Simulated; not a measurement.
# Ge4Ta2, r2SCANh: a self-consistent calculation at fixed positions

Program: an electronic-structure code (development build), plane waves with its own PAW datasets. The cell is a known structure type with other elements put in, at an estimated volume. It was generated, and needn't be a real material.

## Input

Lengths are in Å, energies in eV and positions fractional. Keys for the starting density, mixing and convergence are left out.

```yaml
crystal:
  lattice:
    - [0.0, 3.915719, 0.0]
    - [3.915719, 0.0, 0.0]
    - [1.957859, 1.957859, -6.591428]
  atoms:
    - { symbol: Ge, position: [0.41, 0.41, 0.18] }
    - { symbol: Ge, position: [0.16, 0.66, 0.68] }
    - { symbol: Ge, position: [0.34, 0.84, 0.32] }
    - { symbol: Ge, position: [0.59, 0.59, 0.82] }
    - { symbol: Ta, position: [0.0, 0.0, 0.0] }
    - { symbol: Ta, position: [0.75, 0.25, 0.5] }
kpoints:
  mp_grid: { grid: [3, 3, 2], shift: [0, 0, 0] }
magnetization:
  spin_polarized: false
scf:
  occupations: { method: fermi_dirac, width: 0.0381 }
hamiltonian:
  pseudopotentials: { kind: paw }
  xc: r2scanh
basis:
  ecutwfc: 500
```

## Result

The hybrid ran on the mesh above. Its free energy and density were then corrected to a 5×5×3 mesh, by adding the change that an r2SCAN run showed between the two meshes.

- Free energy: -37087.1131 eV per cell, -6181.1855 eV per atom (its zero depends on the PAW datasets)
- Valence electrons: 82
- k-points at the start of the run: 8
- Spin: not polarised

Electrons near each atom are the smooth valence density's integral over a sphere (radii in Å: Ge 1.40, Ta 1.40). The spheres may overlap, only waves up to 11 Å⁻¹ are summed, and the values aren't ionic charges.

| Atom | Electrons |
|---|---|
| Ge 1 | 13.68 |
| Ge 2 | 13.68 |
| Ge 3 | 13.68 |
| Ge 4 | 13.68 |
| Ta 5 | 10.95 |
| Ta 6 | 10.95 |

Long-wave Fourier components of the smooth valence density, as its integral over the cell times exp(-iG·r), in electrons:

| h k l | d, Å | Re | Im |
|---|---|---|---|
| 0 1 0 | 3.754 | -10.1 | 10.1 |
| 1 0 0 | 3.754 | -10.1 | -10.1 |
| 0 1 1 | 3.754 | -10.1 | -10.1 |
| 1 0 1 | 3.754 | -10.1 | 10.1 |
| 0 0 2 | 3.296 | -11.6 | 0.00 |
| 0 1 2 | 2.923 | 8.70 | -8.70 |
| 0 1 -1 | 2.923 | 8.70 | 8.70 |
| 1 0 2 | 2.923 | 8.70 | 8.70 |
| 1 0 -1 | 2.923 | 8.70 | -8.70 |
| 1 1 0 | 2.553 | 25.3 | 0.00 |
| 1 -1 1 | 2.553 | 25.3 | 0.00 |
| 1 -1 -1 | 2.553 | 25.3 | 0.00 |
| 1 1 2 | 2.553 | 25.3 | 0.00 |
| 0 1 -2 | 2.187 | 18.9 | -18.9 |

This state isn't known to be the ground state.
